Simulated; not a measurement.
# Sn4Ge2, PBEsol: a self-consistent calculation at fixed positions

Program: an electronic-structure code (development build), plane waves with its own PAW datasets. The cell is a known structure type with other elements put in, at an estimated volume. It was generated, and needn't be a real material.

## Input

Lengths are in Å, energies in eV and positions fractional. Keys for the starting density, mixing and convergence are left out.

```yaml
crystal:
  lattice:
    - [0.0, 4.374332, 0.0]
    - [4.374332, 0.0, 0.0]
    - [2.187166, 2.187166, -7.024886]
  atoms:
    - { symbol: Sn, position: [0.416, 0.416, 0.168] }
    - { symbol: Sn, position: [0.166, 0.666, 0.668] }
    - { symbol: Sn, position: [0.334, 0.834, 0.332] }
    - { symbol: Sn, position: [0.584, 0.584, 0.832] }
    - { symbol: Ge, position: [0.0, 0.0, 0.0] }
    - { symbol: Ge, position: [0.75, 0.25, 0.5] }
kpoints:
  mp_grid: { grid: [4, 4, 3], shift: [0.0, 0.0, 0.0] }
magnetization:
  spin_polarized: false
scf:
  occupations: { method: fermi_dirac }
  lower_state_search: "off"
hamiltonian:
  pseudopotentials: { kind: paw }
  xc: pbesol
basis:
  ecutwfc: 420
```

## Result

- Free energy: -32299.0802 eV per cell, -5383.1800 eV per atom (its zero depends on the PAW datasets)
- Energy extrapolated to zero smearing: -32299.0409 eV per cell
- Valence electrons: 84
- k-points at the start of the run: 17
- Spin: not polarised

Electrons near each atom are the smooth valence density's integral over a sphere (radii in Å: Sn 1.40, Ge 1.40). The spheres may overlap, only waves up to 11 Å⁻¹ are summed, and the values aren't ionic charges.

| Atom | Electrons |
|---|---|
| Sn 1 | 12.77 |
| Sn 2 | 12.77 |
| Sn 3 | 12.77 |
| Sn 4 | 12.77 |
| Ge 5 | 12.59 |
| Ge 6 | 12.59 |

Long-wave Fourier components of the smooth valence density, as its integral over the cell times exp(-iG·r), in electrons:

| h k l | d, Å | Re | Im |
|---|---|---|---|
| 0 1 0 | 4.177 | -6.48 | 6.48 |
| 1 0 0 | 4.177 | -6.48 | -6.48 |
| 0 1 1 | 4.177 | -6.48 | -6.48 |
| 1 0 1 | 4.177 | -6.48 | 6.48 |
| 0 0 2 | 3.512 | 1.87 | 0.00 |
| 0 1 2 | 3.197 | 10.2 | -10.2 |
| 0 1 -1 | 3.197 | 10.2 | 10.2 |
| 1 0 2 | 3.197 | 10.2 | 10.2 |
| 1 0 -1 | 3.197 | 10.2 | -10.2 |
| 1 1 0 | 2.831 | 33.8 | 0.00 |
| 1 1 2 | 2.831 | 33.8 | 0.00 |
| 1 -1 1 | 2.831 | 33.8 | 0.00 |
| 1 -1 -1 | 2.831 | 33.8 | 0.00 |
| 0 1 3 | 2.364 | 19.5 | 19.5 |

This state isn't known to be the ground state.
